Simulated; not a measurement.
# S6Ag2Cl2Bi4, PBE: a self-consistent calculation at fixed positions

Program: an electronic-structure code (development build), plane waves with its own PAW datasets. The cell is a slab in vacuum. It was generated, and needn't be a real material.

## Input

Lengths are in Å, energies in eV and positions fractional. Keys for the starting density, mixing and convergence are left out.

```yaml
crystal:
  lattice:
    - [4.143849, 0.0, 0.0]
    - [0.254979, -11.651784, 0.0]
    - [0.0, 0.0, 22.67054292]
  atoms:
    - { symbol: S, position: [0.281171, 0.104101, 0.37493588] }
    - { symbol: S, position: [0.813498, 0.602964, 0.62506412] }
    - { symbol: Ag, position: [0.258002, 0.296903, 0.44814782] }
    - { symbol: Ag, position: [0.700801, 0.410641, 0.54214363] }
    - { symbol: S, position: [0.341829, 0.329237, 0.59524519] }
    - { symbol: S, position: [0.684158, 0.409422, 0.3765891] }
    - { symbol: S, position: [0.191823, 0.514903, 0.49535732] }
    - { symbol: S, position: [0.78725, 0.153171, 0.5233209] }
    - { symbol: Cl, position: [0.291032, 0.819238, 0.42790497] }
    - { symbol: Cl, position: [0.763587, 0.927889, 0.57327516] }
    - { symbol: Bi, position: [0.282875, 0.113455, 0.58590565] }
    - { symbol: Bi, position: [0.807204, 0.573841, 0.40070693] }
    - { symbol: Bi, position: [0.3345, 0.720155, 0.58793303] }
    - { symbol: Bi, position: [0.761297, 0.992857, 0.3974091] }
kpoints:
  mp_grid: { grid: [4, 2, 1], shift: [0.5, 0.0, 0.0] }
magnetization:
  spin_polarized: false
scf:
  occupations: { method: fermi_dirac }
  lower_state_search: "off"
hamiltonian:
  pseudopotentials: { kind: paw }
  xc: pbe
efield:
  axis: 3
  dipole_correction: true
basis:
  ecutwfc: 420
```

## Result

- Free energy: -72337.6904 eV per cell, -5166.9779 eV per atom (its zero depends on the PAW datasets)
- Energy extrapolated to zero smearing: -72337.6218 eV per cell
- Valence electrons: 148
- k-points at the start of the run: 4
- Spin: not polarised

Electrons near each atom are the smooth valence density's integral over a sphere (radii in Å: S 1.32, Ag 1.40, Cl 1.28, Bi 1.40). The spheres may overlap, only waves up to 11 Å⁻¹ are summed, and the values aren't ionic charges.

| Atom | Electrons |
|---|---|
| S 1 | 5.36 |
| S 2 | 5.20 |
| Ag 3 | 17.82 |
| Ag 4 | 18.18 |
| S 5 | 5.44 |
| S 6 | 5.62 |
| S 7 | 5.21 |
| S 8 | 5.28 |
| Cl 9 | 6.16 |
| Cl 10 | 6.20 |
| Bi 11 | 12.78 |
| Bi 12 | 13.06 |
| Bi 13 | 12.60 |
| Bi 14 | 12.71 |

Long-wave Fourier components of the smooth valence density, as the integral over the cell of the density times exp(-iG·r), in electrons:

| h k l | d, Å | Re | Im |
|---|---|---|---|
| 0 0 1 | 22.671 | -127 | -3.32 |
| 0 1 0 | 11.652 | -12.6 | -19.1 |
| 0 0 2 | 11.335 | 73.4 | 2.80 |
| 0 1 1 | 10.363 | 8.59 | 16.9 |
| 0 1 -1 | 10.363 | 15.9 | 20.7 |
| 0 1 2 | 8.125 | -7.10 | -15.9 |
| 0 1 -2 | 8.125 | -16.4 | -20.1 |
| 0 0 3 | 7.557 | -12.2 | 2.39 |
| 0 1 3 | 6.340 | 9.09 | 16.3 |
| 0 1 -3 | 6.340 | 14.1 | 17.1 |
| 0 2 0 | 5.826 | 8.00 | 2.39 |
| 0 0 4 | 5.668 | -33.2 | -9.48 |
| 0 2 1 | 5.643 | -1.43 | -15.2 |
| 0 2 -1 | 5.643 | -8.92 | 4.73 |

This state isn't known to be the ground state.
